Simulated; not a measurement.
# S4K2Co2, PBEsol +U: a self-consistent calculation at fixed positions

Program: an electronic-structure code (development build), plane waves with its own PAW datasets. The cell is a known structure type with other elements put in, at an estimated volume. It was generated, and needn't be a real material.

## Input

Lengths are in Å, energies in eV and positions fractional. Keys for the starting density, mixing and convergence are left out.

```yaml
crystal:
  lattice:
    - [4.292947, 0.0, 0.0]
    - [0.0, 4.292947, 0.0]
    - [0.0, 0.0, 8.908061]
  atoms:
    - { symbol: S, position: [0.75, 0.25, 0.0] }
    - { symbol: S, position: [0.25, 0.75, 0.0] }
    - { symbol: K, position: [0.25, 0.25, 0.6598] }
    - { symbol: K, position: [0.75, 0.75, 0.3402] }
    - { symbol: Co, position: [0.25, 0.25, 0.0768] }
    - { symbol: Co, position: [0.75, 0.75, 0.9232] }
    - { symbol: S, position: [0.25, 0.25, 0.3188] }
    - { symbol: S, position: [0.75, 0.75, 0.6812] }
kpoints:
  mp_grid: { grid: [4, 4, 2], shift: [0.5, 0.5, 0.5] }
magnetization:
  spin_polarized: true
scf:
  occupations: { method: methfessel_paxton, width: 0.2886 }
hamiltonian:
  pseudopotentials: { kind: paw }
  xc: pbesol
  hubbard:
    projectors: all-electron-ortho-atomic
    sites: [{ species: Co, l: d, u_eff: 2.83 }]
    double_counting: amf
basis:
  ecutwfc: 420
```

## Result

- Free energy: -16762.8879 eV per cell, -2095.3610 eV per atom (its zero depends on the PAW datasets)
- Energy extrapolated to zero smearing: -16762.8762 eV per cell
- Valence electrons: 76
- k-points at the start of the run: 3
- Spin: collinear
- Total spin moment of the cell: about 2.1 μB

Electrons near each atom are the smooth valence density's integral over a sphere (radii in Å: S 1.32, K 1.40, Co 1.39). The spheres may overlap, only waves up to 11 Å⁻¹ are summed, and the values aren't ionic charges. The spin moments are the program's own, from other spheres that don't overlap.

| Atom | Electrons | Spin moment, μB |
|---|---|---|
| S 1 | 5.53 | -0.03 |
| S 2 | 5.53 | -0.03 |
| K 3 | 7.91 | 0.01 |
| K 4 | 7.91 | 0.01 |
| Co 5 | 17.14 | 0.82 |
| Co 6 | 17.14 | 0.82 |
| S 7 | 5.31 | 0.07 |
| S 8 | 5.31 | 0.07 |

Long-wave Fourier components of the smooth valence density, as its integral over the cell times exp(-iG·r), in electrons:

| h k l | d, Å | Re | Im |
|---|---|---|---|
| 0 0 1 | 8.908 | 26.3 | 0.00 |
| 0 0 2 | 4.454 | 13.5 | 0.00 |
| 0 1 1 | 3.867 | -9.44 | 0.00 |
| 0 1 -1 | 3.867 | 9.44 | 0.00 |
| 1 0 1 | 3.867 | -9.44 | 0.00 |
| 1 0 -1 | 3.867 | 9.44 | 0.00 |
| 0 1 2 | 3.091 | -26.2 | 0.00 |
| 0 1 -2 | 3.091 | 26.2 | 0.00 |
| 1 0 2 | 3.091 | -26.2 | 0.00 |
| 1 0 -2 | 3.091 | 26.2 | 0.00 |
| 1 1 0 | 3.036 | -35.3 | 0.00 |
| 1 -1 0 | 3.036 | 35.3 | 0.00 |
| 0 0 3 | 2.969 | 23.2 | 0.00 |
| 1 1 1 | 2.873 | -9.66 | 0.00 |

This state isn't known to be the ground state.
